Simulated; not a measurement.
# PbS, PBE: a self-consistent calculation at fixed positions

Program: an electronic-structure code (development build), plane waves with its own PAW datasets. The cell is a known structure type with other elements put in, at an estimated volume. It was generated, and needn't be a real material.

## Input

Lengths are in Å, energies in eV and positions fractional. Keys for the starting density, mixing and convergence are left out.

```yaml
crystal:
  lattice:
    - [0.0, 2.987932, 2.987932]
    - [2.987932, 0.0, 2.987932]
    - [2.987932, 2.987932, 0.0]
  atoms:
    - { symbol: Pb, position: [0.0, 0.0, 0.0] }
    - { symbol: S, position: [0.5, 0.5, 0.5] }
kpoints:
  mp_grid: { grid: [5, 5, 5], shift: [0.0, 0.0, 0.0] }
magnetization:
  spin_polarized: false
scf:
  occupations: { method: fermi_dirac }
  lower_state_search: "off"
hamiltonian:
  pseudopotentials: { kind: paw }
  xc: pbe
basis:
  ecutwfc: 420
```

## Result

- Free energy: -12809.5805 eV per cell, -6404.7902 eV per atom (its zero depends on the PAW datasets)
- Energy extrapolated to zero smearing: -12809.5803 eV per cell
- Valence electrons: 20
- k-points at the start of the run: 10
- Spin: not polarised

Electrons near each atom are the smooth valence density's integral over a sphere (radii in Å: Pb 1.40, S 1.32). The spheres may overlap, only waves up to 11 Å⁻¹ are summed, and the values aren't ionic charges.

| Atom | Electrons |
|---|---|
| Pb 1 | 11.85 |
| S 2 | 5.23 |

Long-wave Fourier components of the smooth valence density, as its integral over the cell times exp(-iG·r), in electrons:

| h k l | d, Å | Re | Im |
|---|---|---|---|
| 0 0 1 | 3.450 | 5.19 | 0.00 |
| 0 1 0 | 3.450 | 5.19 | 0.00 |
| 1 0 0 | 3.450 | 5.19 | 0.00 |
| 1 1 1 | 3.450 | 5.19 | 0.00 |
| 0 1 1 | 2.988 | 10.1 | 0.00 |
| 1 0 1 | 2.988 | 10.1 | 0.00 |
| 1 1 0 | 2.988 | 10.1 | 0.00 |
| 0 1 -1 | 2.113 | 5.70 | 0.00 |
| 1 0 -1 | 2.113 | 5.70 | 0.00 |
| 1 1 2 | 2.113 | 5.70 | 0.00 |
| 1 -1 0 | 2.113 | 5.70 | 0.00 |
| 1 2 1 | 2.113 | 5.70 | 0.00 |
| 2 1 1 | 2.113 | 5.70 | 0.00 |
| 0 1 2 | 1.802 | 3.13 | 0.00 |

This state isn't known to be the ground state.
